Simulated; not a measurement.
# SeCaSi2O7S, a composed functional: a self-consistent calculation at fixed positions

Program: an electronic-structure code (development build), plane waves with its own PAW datasets. The cell is a crystal's, with a point defect. It was generated, and needn't be a real material.

## Input

Lengths are in Å, energies in eV and positions fractional. Keys for the starting density, mixing and convergence are left out.

```yaml
crystal:
  lattice:
    - [3.78619, 4.780462, -0.014364]
    - [3.808729, -4.798298, -0.006719]
    - [1.066523, 0.00158, -5.074847]
  atoms:
    - { symbol: Se, position: [0.311545, 0.69315, 0.507465] }
    - { symbol: Ca, position: [0.715206, 0.291091, 0.492615] }
    - { symbol: Si, position: [0.211804, 0.231116, 0.081409] }
    - { symbol: Si, position: [0.777477, 0.796836, 0.904435] }
    - { symbol: O, position: [0.934823, 0.06946, 0.997494] }
    - { symbol: O, position: [0.370036, 0.369967, 0.781063] }
    - { symbol: O, position: [0.631093, 0.634023, 0.213721] }
    - { symbol: O, position: [0.343484, 0.032133, 0.251984] }
    - { symbol: O, position: [0.970922, 0.654119, 0.740905] }
    - { symbol: O, position: [0.112992, 0.408298, 0.289154] }
    - { symbol: O, position: [0.586439, 0.886225, 0.709326] }
    - { symbol: S, position: [0.368335, 0.647733, 0.952826] }
kpoints:
  mp_grid: { grid: [3, 3, 4], shift: [0.0, 0.0, 0.5] }
magnetization:
  spin_polarized: false
scf:
  occupations: { method: fermi_dirac }
  lower_state_search: "off"
hamiltonian:
  pseudopotentials: { kind: paw }
  xc: { exchange: { b88: 0.32, pbe: 0.68 }, correlation: pbe }
total_charge: 2
basis:
  ecutwfc: 420
```

## Result

- Free energy: -13449.7633 eV per cell, -1120.8136 eV per atom (its zero depends on the PAW datasets)
- Energy extrapolated to zero smearing: -13449.7379 eV per cell
- Valence electrons: 80
- k-points at the start of the run: 18
- Spin: not polarised

Electrons near each atom are the smooth valence density's integral over a sphere (radii in Å: Se 1.40, Ca 1.40, Si 1.40, O 0.95, S 1.32). The spheres may overlap, only waves up to 11 Å⁻¹ are summed, and the values aren't ionic charges.

| Atom | Electrons |
|---|---|
| Se 1 | 14.40 |
| Ca 2 | 8.17 |
| Si 3 | 4.80 |
| Si 4 | 4.66 |
| O 5 | 5.60 |
| O 6 | 5.60 |
| O 7 | 5.55 |
| O 8 | 5.51 |
| O 9 | 5.52 |
| O 10 | 5.57 |
| O 11 | 5.64 |
| S 12 | 5.24 |

Long-wave Fourier components of the smooth valence density, as its integral over the cell times exp(-iG·r), in electrons:

| h k l | d, Å | Re | Im |
|---|---|---|---|
| 0 1 0 | 5.884 | -9.14 | 10.7 |
| 1 0 0 | 5.856 | -9.39 | -10.5 |
| 0 0 1 | 5.072 | -8.34 | 1.61 |
| 1 -1 0 | 4.789 | -5.89 | 14.3 |
| 0 1 1 | 4.197 | 0.80 | -5.53 |
| 1 0 1 | 4.192 | 3.82 | 3.74 |
| 1 1 0 | 3.714 | 6.30 | -1.12 |
| 0 1 -1 | 3.563 | 14.1 | -4.23 |
| 1 0 -1 | 3.554 | 10.6 | 5.42 |
| 1 -1 1 | 3.485 | 20.1 | -0.63 |
| 1 -1 -1 | 3.479 | 22.7 | 0.32 |
| 1 1 1 | 3.347 | -24.0 | 1.40 |
| 0 2 0 | 2.942 | -7.89 | -7.03 |
| 1 -2 0 | 2.939 | 8.26 | 2.98 |

This state isn't known to be the ground state.
